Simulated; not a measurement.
# Cu2CaS2, LDA with spin-orbit coupling: a self-consistent calculation at fixed positions

Program: an electronic-structure code (development build), plane waves with its own PAW datasets. The cell is strained, with displaced atoms. It was generated, and needn't be a real material.

## Input

Lengths are in Å, energies in eV and positions fractional. Keys for the starting density, mixing and convergence are left out.

```yaml
crystal:
  lattice:
    - [2.015182, 3.40407, -0.020175]
    - [-2.003826, 3.397514, -0.039898]
    - [0.032653, -0.057421, 6.581126]
  atoms:
    - { symbol: Cu, position: [0.331737, 0.349075, 0.370722], spin: 1, spin_axis: [0.00496, -0.00872, 0.99995] }
    - { symbol: Cu, position: [0.669094, 0.668656, 0.621575], spin: 1, spin_axis: [0.00496, -0.00872, 0.99995] }
    - { symbol: Ca, position: [0.995519, 0.001414, 0.007497] }
    - { symbol: S, position: [0.317, 0.334591, 0.747925] }
    - { symbol: S, position: [0.66966, 0.668391, 0.251934] }
kpoints:
  mp_grid: { grid: [5, 5, 3], shift: [0.5, 0.5, 0.5] }
magnetization:
  noncollinear: true
  spin_orbit: true
scf:
  occupations: { method: fermi_dirac, width: 0.0211 }
hamiltonian:
  pseudopotentials: { kind: paw_fr }
  xc: lda
basis:
  ecutwfc: 420
```

## Result

- Free energy: -16628.5951 eV per cell, -3325.7190 eV per atom (its zero depends on the PAW datasets)
- Energy extrapolated to zero smearing: -16628.5951 eV per cell
- Valence electrons: 60
- k-points at the start of the run: 75
- Spin: spinor wavefunctions, with every site's spin moment under 0.01 μB

Electrons near each atom are the smooth valence density's integral over a sphere (radii in Å: Cu 1.40, Ca 1.40, S 1.32). The spheres may overlap, only waves up to 11 Å⁻¹ are summed, and the values aren't ionic charges.

| Atom | Electrons |
|---|---|
| Cu 1 | 18.52 |
| Cu 2 | 18.51 |
| Ca 3 | 8.50 |
| S 4 | 5.39 |
| S 5 | 5.43 |

Long-wave Fourier components of the smooth valence density, as its integral over the cell times exp(-iG·r), in electrons:

| h k l | d, Å | Re | Im |
|---|---|---|---|
| 0 0 1 | 6.580 | -16.8 | -0.99 |
| 1 0 0 | 3.465 | -11.7 | 0.09 |
| 0 1 0 | 3.455 | -13.5 | 0.90 |
| 1 1 0 | 3.400 | -11.8 | 0.85 |
| 0 0 2 | 3.290 | -0.24 | -0.60 |
| 0 1 -1 | 3.081 | 29.7 | -2.04 |
| 1 0 -1 | 3.067 | 29.1 | -0.54 |
| 1 0 1 | 3.065 | 2.50 | -0.08 |
| 1 1 -1 | 3.043 | 1.60 | 1.23 |
| 0 1 1 | 3.037 | 3.84 | -0.16 |
| 1 1 1 | 2.999 | 29.1 | -1.26 |
| 0 1 -2 | 2.404 | -15.6 | 2.65 |
| 1 0 -2 | 2.386 | -16.6 | 1.76 |
| 1 1 -2 | 2.385 | 28.9 | -1.87 |

This state isn't known to be the ground state.
